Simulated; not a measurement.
# YSb, a composed functional: a self-consistent calculation at fixed positions

Program: an electronic-structure code (development build), plane waves with its own PAW datasets. The cell is a known structure type with other elements put in, then strained and with its atoms displaced. It was generated, and needn't be a real material.

## Input

Lengths are in Å, energies in eV and positions fractional. Keys for the starting density, mixing and convergence are left out.

```yaml
crystal:
  lattice:
    - [3.649805, 0.074153, 0.118891]
    - [0.074153, 3.767638, -0.149409]
    - [0.118891, -0.149409, 3.682922]
  atoms:
    - { symbol: "Y", position: [0.601087, 0.551233, 0.550429] }
    - { symbol: Sb, position: [0.950751, 0.057775, 0.010351] }
kpoints:
  mp_grid: { grid: [5, 5, 5], shift: [0.5, 0.0, 0.5] }
magnetization:
  spin_polarized: false
scf:
  occupations: { method: gaussian, width: 0.1225 }
  lower_state_search: "off"
hamiltonian:
  pseudopotentials: { kind: paw }
  xc: { exchange: r2scan, correlation: pbe }
basis:
  ecutwfc: 500
```

## Result

- Free energy: -10359.4213 eV per cell, -5179.7106 eV per atom (its zero depends on the PAW datasets)
- Energy extrapolated to zero smearing: -10359.4194 eV per cell
- Valence electrons: 26
- k-points at the start of the run: 63
- Spin: not polarised

Electrons near each atom are the smooth valence density's integral over a sphere (radii in Å: Y 1.40, Sb 1.40). The spheres may overlap, only waves up to 11 Å⁻¹ are summed, and the values aren't ionic charges.

| Atom | Electrons |
|---|---|
| Y 1 | 8.97 |
| Sb 2 | 13.43 |

Long-wave Fourier components of the smooth valence density, as its integral over the cell times exp(-iG·r), in electrons:

| h k l | d, Å | Re | Im |
|---|---|---|---|
| 0 1 0 | 3.756 | 3.70 | -1.70 |
| 0 0 1 | 3.668 | 4.32 | 1.34 |
| 1 0 0 | 3.642 | 4.81 | 7.06 |
| 0 1 -1 | 2.739 | 12.6 | -2.44 |
| 1 0 1 | 2.676 | 10.5 | -1.77 |
| 1 1 0 | 2.674 | 10.6 | -4.15 |
| 1 -1 0 | 2.559 | 10.0 | 3.46 |
| 0 1 1 | 2.523 | 10.1 | -5.61 |
| 1 0 -1 | 2.502 | 10.9 | 1.46 |
| 1 -1 1 | 2.208 | 2.53 | 5.70 |
| 1 1 -1 | 2.170 | 3.68 | 2.05 |
| 1 1 1 | 2.151 | 5.21 | 2.47 |
| 1 -1 -1 | 2.004 | 1.28 | 3.84 |
| 0 2 0 | 1.878 | 5.87 | -4.95 |

This state isn't known to be the ground state.
